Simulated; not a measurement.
# Fe4Cr4P4, PBEsol: a self-consistent calculation at fixed positions

Program: an electronic-structure code (development build), plane waves with its own PAW datasets. The cell is strained, with displaced atoms. It was generated, and needn't be a real material.

## Input

Lengths are in Å, energies in eV and positions fractional. Keys for the starting density, mixing and convergence are left out.

```yaml
crystal:
  lattice:
    - [5.709351, -0.010071, 0.17596]
    - [-0.006162, 3.616576, -0.024395]
    - [0.200847, -0.045509, 6.806136]
  atoms:
    - { symbol: Fe, position: [0.143179, 0.269211, 0.570419] }
    - { symbol: Fe, position: [0.363092, 0.759928, 0.052063] }
    - { symbol: Fe, position: [0.646115, 0.24578, 0.945563] }
    - { symbol: Fe, position: [0.856476, 0.76917, 0.437753] }
    - { symbol: Cr, position: [0.017385, 0.256588, 0.178561] }
    - { symbol: Cr, position: [0.470326, 0.747997, 0.664992] }
    - { symbol: Cr, position: [0.53109, 0.260709, 0.331963] }
    - { symbol: Cr, position: [0.964424, 0.737524, 0.833216] }
    - { symbol: P, position: [0.769911, 0.270521, 0.620122] }
    - { symbol: P, position: [0.732948, 0.751134, 0.123618] }
    - { symbol: P, position: [0.269782, 0.22867, 0.885195] }
    - { symbol: P, position: [0.221184, 0.755147, 0.373871] }
kpoints:
  mp_grid: { grid: [3, 5, 3], shift: [0.5, 0.5, 0.5] }
magnetization:
  spin_polarized: false
scf:
  occupations: { method: fermi_dirac }
  lower_state_search: "off"
hamiltonian:
  pseudopotentials: { kind: paw }
  xc: pbesol
basis:
  ecutwfc: 420
```

## Result

- Free energy: -34158.7435 eV per cell, -2846.5620 eV per atom (its zero depends on the PAW datasets)
- Energy extrapolated to zero smearing: -34158.4865 eV per cell
- Valence electrons: 140
- k-points at the start of the run: 23
- Spin: not polarised

Electrons near each atom are the smooth valence density's integral over a sphere (radii in Å: Fe 1.40, Cr 1.40, P 1.39). The spheres may overlap, only waves up to 11 Å⁻¹ are summed, and the values aren't ionic charges.

| Atom | Electrons |
|---|---|
| Fe 1 | 16.54 |
| Fe 2 | 16.59 |
| Fe 3 | 16.56 |
| Fe 4 | 16.68 |
| Cr 5 | 13.61 |
| Cr 6 | 13.55 |
| Cr 7 | 13.56 |
| Cr 8 | 13.59 |
| P 9 | 5.44 |
| P 10 | 5.47 |
| P 11 | 5.39 |
| P 12 | 5.39 |

Long-wave Fourier components of the smooth valence density, as its integral over the cell times exp(-iG·r), in electrons:

| h k l | d, Å | Re | Im |
|---|---|---|---|
| 0 0 1 | 6.796 | 0.18 | 0.07 |
| 1 0 0 | 5.702 | 0.10 | 2.10 |
| 1 0 1 | 4.504 | -9.02 | 0.52 |
| 1 0 -1 | 4.244 | -12.9 | 0.83 |
| 0 1 0 | 3.616 | -0.87 | 0.03 |
| 0 0 2 | 3.398 | 14.8 | 0.07 |
| 0 1 -1 | 3.210 | 12.4 | 1.44 |
| 0 1 1 | 3.175 | -10.0 | -0.96 |
| 1 -1 0 | 3.058 | -1.48 | 1.76 |
| 1 1 0 | 3.050 | -0.72 | 0.49 |
| 1 0 2 | 3.000 | -26.2 | 0.81 |
| 2 0 0 | 2.851 | 18.2 | 1.96 |
| 1 0 -2 | 2.845 | 20.1 | -0.20 |
| 1 -1 1 | 2.835 | -26.7 | -2.48 |

This state isn't known to be the ground state.
